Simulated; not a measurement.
# NaOs3, PBE: a self-consistent calculation at fixed positions

Program: an electronic-structure code (development build), plane waves with its own PAW datasets. The cell is a known structure type with other elements put in, at an estimated volume. It was generated, and needn't be a real material.

## Input

Lengths are in Å, energies in eV and positions fractional. Keys for the starting density, mixing and convergence are left out.

```yaml
crystal:
  lattice:
    - [4.056993, 0.0, 0.0]
    - [0.0, 4.056993, 0.0]
    - [0.0, 0.0, 4.056993]
  atoms:
    - { symbol: Na, position: [0.0, 0.0, 0.0] }
    - { symbol: Os, position: [0.0, 0.5, 0.5] }
    - { symbol: Os, position: [0.5, 0.0, 0.5] }
    - { symbol: Os, position: [0.5, 0.5, 0.0] }
kpoints:
  mp_grid: { grid: [5, 5, 5], shift: [0.5, 0.5, 0.5] }
magnetization:
  spin_polarized: false
scf:
  occupations: { method: fermi_dirac, width: 0.1061 }
  lower_state_search: "off"
hamiltonian:
  pseudopotentials: { kind: paw }
  xc: pbe
basis:
  ecutwfc: 420
```

## Result

- Free energy: -35635.0579 eV per cell, -8908.7645 eV per atom (its zero depends on the PAW datasets)
- Energy extrapolated to zero smearing: -35634.9218 eV per cell
- Valence electrons: 57
- k-points at the start of the run: 10
- Spin: not polarised

Electrons near each atom are the smooth valence density's integral over a sphere (radii in Å: Na 1.40, Os 1.40). The spheres may overlap, only waves up to 11 Å⁻¹ are summed, and the values aren't ionic charges.

| Atom | Electrons |
|---|---|
| Na 1 | 8.87 |
| Os 2 | 14.60 |
| Os 3 | 14.60 |
| Os 4 | 14.60 |

Long-wave Fourier components of the smooth valence density, as its integral over the cell times exp(-iG·r), in electrons:

| h k l | d, Å | Re | Im |
|---|---|---|---|
| 0 0 1 | 4.057 | -4.03 | 0.00 |
| 0 1 0 | 4.057 | -4.03 | 0.00 |
| 1 0 0 | 4.057 | -4.03 | 0.00 |
| 0 1 1 | 2.869 | -2.04 | 0.00 |
| 0 1 -1 | 2.869 | -2.04 | 0.00 |
| 1 0 1 | 2.869 | -2.04 | 0.00 |
| 1 0 -1 | 2.869 | -2.04 | 0.00 |
| 1 1 0 | 2.869 | -2.04 | 0.00 |
| 1 -1 0 | 2.869 | -2.04 | 0.00 |
| 1 1 1 | 2.342 | 25.7 | 0.00 |
| 1 1 -1 | 2.342 | 25.7 | 0.00 |
| 1 -1 1 | 2.342 | 25.7 | 0.00 |
| 1 -1 -1 | 2.342 | 25.7 | 0.00 |
| 0 0 2 | 2.029 | 21.0 | 0.00 |

This state isn't known to be the ground state.
